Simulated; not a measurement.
# P2Cd2Se6, PBE: a self-consistent calculation at fixed positions

Program: an electronic-structure code (development build), plane waves with its own PAW datasets. The cell is a known structure type with other elements put in, at an estimated volume. It was generated, and needn't be a real material.

## Input

Lengths are in Å, energies in eV and positions fractional. Keys for the starting density, mixing and convergence are left out.

```yaml
crystal:
  lattice:
    - [6.581351, 0.0, 0.0]
    - [-3.290675, 5.699618, 0.0]
    - [-3.290675, 1.899873, 6.933267]
  atoms:
    - { symbol: P, position: [0.5569, 0.4431, 0.6707] }
    - { symbol: Cd, position: [0.8313, 0.1687, 0.4939] }
    - { symbol: Cd, position: [0.1658, 0.8342, 0.4974] }
    - { symbol: Se, position: [0.5697, 0.0582, 0.7438] }
    - { symbol: Se, position: [0.9418, 0.7677, 0.7438] }
    - { symbol: Se, position: [0.2323, 0.4303, 0.7438] }
    - { symbol: P, position: [0.4437, 0.5563, 0.3311] }
    - { symbol: Se, position: [0.4115, 0.917, 0.24] }
    - { symbol: Se, position: [0.083, 0.2545, 0.24] }
    - { symbol: Se, position: [0.7455, 0.5885, 0.24] }
kpoints:
  mp_grid: { grid: [4, 4, 3], shift: [0.0, 0.0, 0.5] }
magnetization:
  spin_polarized: false
scf:
  occupations: { method: fermi_dirac, width: 0.0274 }
  lower_state_search: "off"
hamiltonian:
  pseudopotentials: { kind: paw }
  xc: pbe
basis:
  ecutwfc: 420
```

## Result

- Free energy: -50837.0856 eV per cell, -5083.7086 eV per atom (its zero depends on the PAW datasets)
- Energy extrapolated to zero smearing: -50837.0856 eV per cell
- Valence electrons: 146
- k-points at the start of the run: 26
- Spin: not polarised

Electrons near each atom are the smooth valence density's integral over a sphere (radii in Å: P 1.39, Cd 1.40, Se 1.40). The spheres may overlap, only waves up to 11 Å⁻¹ are summed, and the values aren't ionic charges.

| Atom | Electrons |
|---|---|
| P 1 | 4.49 |
| Cd 2 | 18.67 |
| Cd 3 | 18.76 |
| Se 4 | 14.91 |
| Se 5 | 14.91 |
| Se 6 | 14.91 |
| P 7 | 4.75 |
| Se 8 | 14.99 |
| Se 9 | 14.99 |
| Se 10 | 14.99 |

Long-wave Fourier components of the smooth valence density, as the integral over the cell of the density times exp(-iG·r), in electrons:

| h k l | d, Å | Re | Im |
|---|---|---|---|
| 0 0 1 | 6.933 | -39.3 | -0.97 |
| 0 1 0 | 5.497 | 12.5 | 3.19 |
| 1 -1 -1 | 5.497 | 12.5 | 3.19 |
| 1 0 0 | 5.497 | 12.5 | -3.19 |
| 0 1 1 | 4.998 | -14.8 | 1.64 |
| 1 0 -1 | 4.998 | -14.8 | -1.64 |
| 1 -1 0 | 4.998 | -14.8 | 1.64 |
| 0 1 -1 | 3.841 | -12.0 | -1.40 |
| 1 -1 -2 | 3.841 | -12.0 | -1.40 |
| 1 0 1 | 3.841 | -12.0 | 1.40 |
| 0 0 2 | 3.467 | -43.2 | -5.53 |
| 0 1 2 | 3.360 | 14.4 | -2.17 |
| 1 0 -2 | 3.360 | 14.4 | 2.17 |
| 1 -1 1 | 3.360 | 14.4 | -2.17 |

This state isn't known to be the ground state.
